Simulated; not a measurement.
# O6Ru6As3, PBE +U: a self-consistent calculation at fixed positions

Program: an electronic-structure code (development build), plane waves with its own PAW datasets. The cell is a slab in vacuum. It was generated, and needn't be a real material.

## Input

Lengths are in Å, energies in eV and positions fractional. Keys for the starting density, mixing and convergence are left out.

```yaml
crystal:
  lattice:
    - [5.132669, 0.0, 0.0]
    - [1.287781, -3.441493, 0.0]
    - [0.0, 0.0, 19.814417]
  atoms:
    - { symbol: O, position: [0.337915, 0.343, 0.042808] }
    - { symbol: O, position: [0.616101, 0.201852, 0.212157] }
    - { symbol: O, position: [0.920443, 0.094959, 0.379629] }
    - { symbol: O, position: [0.875258, 0.586006, 0.084708] }
    - { symbol: O, position: [0.167688, 0.433057, 0.257243] }
    - { symbol: O, position: [0.471469, 0.320784, 0.425028] }
    - { symbol: Ru, position: [0.679973, 0.180948, 0.103648] }
    - { symbol: Ru, position: [0.975561, 0.035849, 0.275634] }
    - { symbol: Ru, position: [0.244473, 0.931757, 0.44721] }
    - { symbol: Ru, position: [0.537167, 0.720788, 0.023969] }
    - { symbol: Ru, position: [0.808023, 0.626999, 0.18831] }
    - { symbol: Ru, position: [0.12189, 0.485893, 0.358442] }
    - { symbol: As, position: [0.251864, 0.867541, 0.144898] }
    - { symbol: As, position: [0.527732, 0.768192, 0.315234] }
    - { symbol: As, position: [0.81743, 0.655276, 0.493698] }
kpoints:
  mp_grid: { grid: [4, 5, 1], shift: [0.5, 0.5, 0.0] }
magnetization:
  spin_polarized: false
scf:
  occupations: { method: fermi_dirac }
  lower_state_search: "off"
hamiltonian:
  pseudopotentials: { kind: paw }
  xc: pbe
  hubbard: { projectors: atomic, sites: [{ species: Ru, l: d, u_eff: 0.68 }] }
basis:
  ecutwfc: 420
```

## Result

- Free energy: -53220.4190 eV per cell, -3548.0279 eV per atom (its zero depends on the PAW datasets)
- Energy extrapolated to zero smearing: -53220.1995 eV per cell
- Valence electrons: 177
- k-points at the start of the run: 10
- Spin: not polarised

Electrons near each atom are the smooth valence density's integral over a sphere (radii in Å: O 0.95, Ru 1.40, As 1.40). The spheres may overlap, only waves up to 11 Å⁻¹ are summed, and the values aren't ionic charges.

| Atom | Electrons |
|---|---|
| O 1 | 5.56 |
| O 2 | 5.59 |
| O 3 | 5.61 |
| O 4 | 5.63 |
| O 5 | 5.64 |
| O 6 | 5.49 |
| Ru 7 | 15.59 |
| Ru 8 | 15.54 |
| Ru 9 | 15.06 |
| Ru 10 | 15.25 |
| Ru 11 | 15.50 |
| Ru 12 | 15.53 |
| As 13 | 13.83 |
| As 14 | 13.83 |
| As 15 | 13.59 |

Eigenvalues of the Hubbard occupation matrices (for one spin):

- Ru 7 4d: 0.71 0.76 0.77 0.79 0.86
- Ru 8 4d: 0.71 0.75 0.76 0.80 0.87
- Ru 9 4d: 0.66 0.69 0.81 0.82 0.86
- Ru 10 4d: 0.64 0.69 0.79 0.81 0.88
- Ru 11 4d: 0.72 0.76 0.77 0.80 0.87
- Ru 12 4d: 0.70 0.75 0.77 0.79 0.87

Long-wave Fourier components of the smooth valence density, as its integral over the cell times exp(-iG·r), in electrons:

| h k l | d, Å | Re | Im |
|---|---|---|---|
| 0 0 1 | 19.814 | -2.55 | -109 |
| 0 0 2 | 9.907 | 3.70 | -2.76 |
| 0 0 3 | 6.605 | -3.65 | -31.8 |
| 0 0 4 | 4.954 | 3.09 | -6.20 |
| 1 0 0 | 4.807 | 0.74 | 7.57 |
| 1 0 1 | 4.672 | -19.7 | 4.65 |
| 1 0 -1 | 4.672 | -25.3 | 21.2 |
| 1 0 2 | 4.325 | 3.75 | 9.98 |
| 1 0 -2 | 4.325 | -39.9 | -11.4 |
| 0 0 5 | 3.963 | -12.3 | -11.0 |
| 1 0 3 | 3.887 | -19.6 | -1.13 |
| 1 0 -3 | 3.887 | -1.22 | -25.9 |
| 1 0 4 | 3.450 | 3.60 | 17.1 |
| 1 0 -4 | 3.450 | -9.73 | 4.27 |

This state isn't known to be the ground state.
